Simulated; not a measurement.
# Sb2Nb4, a composed functional: a self-consistent calculation at fixed positions

Program: an electronic-structure code (development build), plane waves with its own PAW datasets. The cell is a known structure type with other elements put in, at an estimated volume. It was generated, and needn't be a real material.

## Input

Lengths are in Å, energies in eV and positions fractional. Keys for the starting density, mixing and convergence are left out.

```yaml
crystal:
  lattice:
    - [0.0, 3.74250789, 3.74250789]
    - [3.74250789, 0.0, 3.74250789]
    - [3.74250789, 3.74250789, 0.0]
  atoms:
    - { symbol: Sb, position: [0.0, 0.0, 0.0] }
    - { symbol: Sb, position: [0.25, 0.25, 0.25] }
    - { symbol: Nb, position: [0.625, 0.625, 0.625] }
    - { symbol: Nb, position: [0.125, 0.625, 0.625] }
    - { symbol: Nb, position: [0.625, 0.625, 0.125] }
    - { symbol: Nb, position: [0.625, 0.125, 0.625] }
kpoints:
  mp_grid: { grid: [4, 4, 4], shift: [0.0, 0.0, 0.0] }
magnetization:
  spin_polarized: false
scf:
  occupations: { method: tetrahedron }
  lower_state_search: "off"
hamiltonian:
  pseudopotentials: { kind: paw }
  xc: { exchange: r2scan, correlation: pbe }
basis:
  ecutwfc: 500
```

## Result

- Free energy: -31247.4794 eV per cell, -5207.9132 eV per atom (its zero depends on the PAW datasets)
- Valence electrons: 82
- k-points at the start of the run: 8
- Spin: not polarised

Electrons near each atom are the smooth valence density's integral over a sphere (radii in Å: Sb 1.40, Nb 1.40). The spheres may overlap, only waves up to 11 Å⁻¹ are summed, and the values aren't ionic charges.

| Atom | Electrons |
|---|---|
| Sb 1 | 13.27 |
| Sb 2 | 13.27 |
| Nb 3 | 11.89 |
| Nb 4 | 11.89 |
| Nb 5 | 11.89 |
| Nb 6 | 11.89 |

Long-wave Fourier components of the smooth valence density, as its integral over the cell times exp(-iG·r), in electrons:

| h k l | d, Å | Re | Im |
|---|---|---|---|
| 0 0 1 | 4.322 | -1.97 | 1.97 |
| 0 1 0 | 4.322 | -1.97 | 1.97 |
| 1 0 0 | 4.322 | -1.97 | 1.97 |
| 1 1 1 | 4.322 | -1.97 | -1.97 |
| 1 1 2 | 2.646 | 16.1 | 0.00 |
| 1 -1 0 | 2.646 | 16.1 | 0.00 |
| 0 1 -1 | 2.646 | 16.1 | 0.00 |
| 1 0 -1 | 2.646 | 16.1 | 0.00 |
| 1 2 1 | 2.646 | 16.1 | 0.00 |
| 2 1 1 | 2.646 | 16.1 | 0.00 |
| 1 -1 1 | 2.257 | 13.2 | -13.2 |
| 1 -1 -1 | 2.257 | 13.2 | 13.2 |
| 0 1 2 | 2.257 | 13.2 | 13.2 |
| 0 2 1 | 2.257 | 13.2 | 13.2 |

This state isn't known to be the ground state.
